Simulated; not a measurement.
# Pr3InO, r2SCAN: a self-consistent calculation at fixed positions

Program: an electronic-structure code (development build), plane waves with its own PAW datasets. The cell is strained, with displaced atoms. It was generated, and needn't be a real material.

## Input

Lengths are in Å, energies in eV and positions fractional. Keys for the starting density, mixing and convergence are left out.

```yaml
crystal:
  lattice:
    - [4.964603, 0.004745, -0.002145]
    - [0.004745, 4.945199, -0.019762]
    - [-0.002145, -0.019762, 4.960905]
  atoms:
    - { symbol: Pr, position: [0.01514, 0.519672, 0.502073] }
    - { symbol: Pr, position: [0.507709, 0.034542, 0.506845] }
    - { symbol: Pr, position: [0.506493, 0.494956, 0.007334] }
    - { symbol: In, position: [0.017145, 0.012746, 0.01842] }
    - { symbol: O, position: [0.493949, 0.48605, 0.524816] }
kpoints:
  mp_grid: { grid: [4, 4, 4], shift: [0.0, 0.0, 0.5] }
magnetization:
  spin_polarized: false
scf:
  occupations: { method: fermi_dirac }
  lower_state_search: standard
hamiltonian:
  pseudopotentials: { kind: paw }
  xc: r2scan
basis:
  ecutwfc: 500
```

## Result

- Free energy: -27027.6230 eV per cell, -5405.5246 eV per atom (its zero depends on the PAW datasets)
- Energy extrapolated to zero smearing: -27027.2724 eV per cell
- Valence electrons: 58
- k-points at the start of the run: 32
- Spin: not polarised

Electrons near each atom are the smooth valence density's integral over a sphere (radii in Å: Pr 1.40, In 1.40, O 0.95). The spheres may overlap, only waves up to 11 Å⁻¹ are summed, and the values aren't ionic charges.

| Atom | Electrons |
|---|---|
| Pr 1 | 10.49 |
| Pr 2 | 10.53 |
| Pr 3 | 10.50 |
| In 4 | 11.52 |
| O 5 | 5.74 |

Long-wave Fourier components of the smooth valence density, as its integral over the cell times exp(-iG·r), in electrons:

| h k l | d, Å | Re | Im |
|---|---|---|---|
| 1 0 0 | 4.965 | -4.12 | -1.40 |
| 0 0 1 | 4.961 | -4.04 | -0.30 |
| 0 1 0 | 4.945 | -4.17 | -2.48 |
| 0 1 -1 | 3.516 | 6.59 | 1.40 |
| 1 0 -1 | 3.511 | 6.60 | 1.49 |
| 1 0 1 | 3.508 | 6.45 | -1.77 |
| 1 1 0 | 3.507 | 6.87 | 2.20 |
| 1 -1 0 | 3.500 | 6.73 | -2.31 |
| 0 1 1 | 3.488 | 6.65 | -1.05 |
| 1 1 -1 | 2.872 | 18.4 | -3.76 |
| 1 -1 1 | 2.867 | 18.4 | -0.02 |
| 1 1 1 | 2.855 | 17.6 | -5.08 |
| 1 -1 -1 | 2.853 | 18.2 | 1.36 |
| 2 0 0 | 2.482 | 22.1 | -2.52 |

This state isn't known to be the ground state.
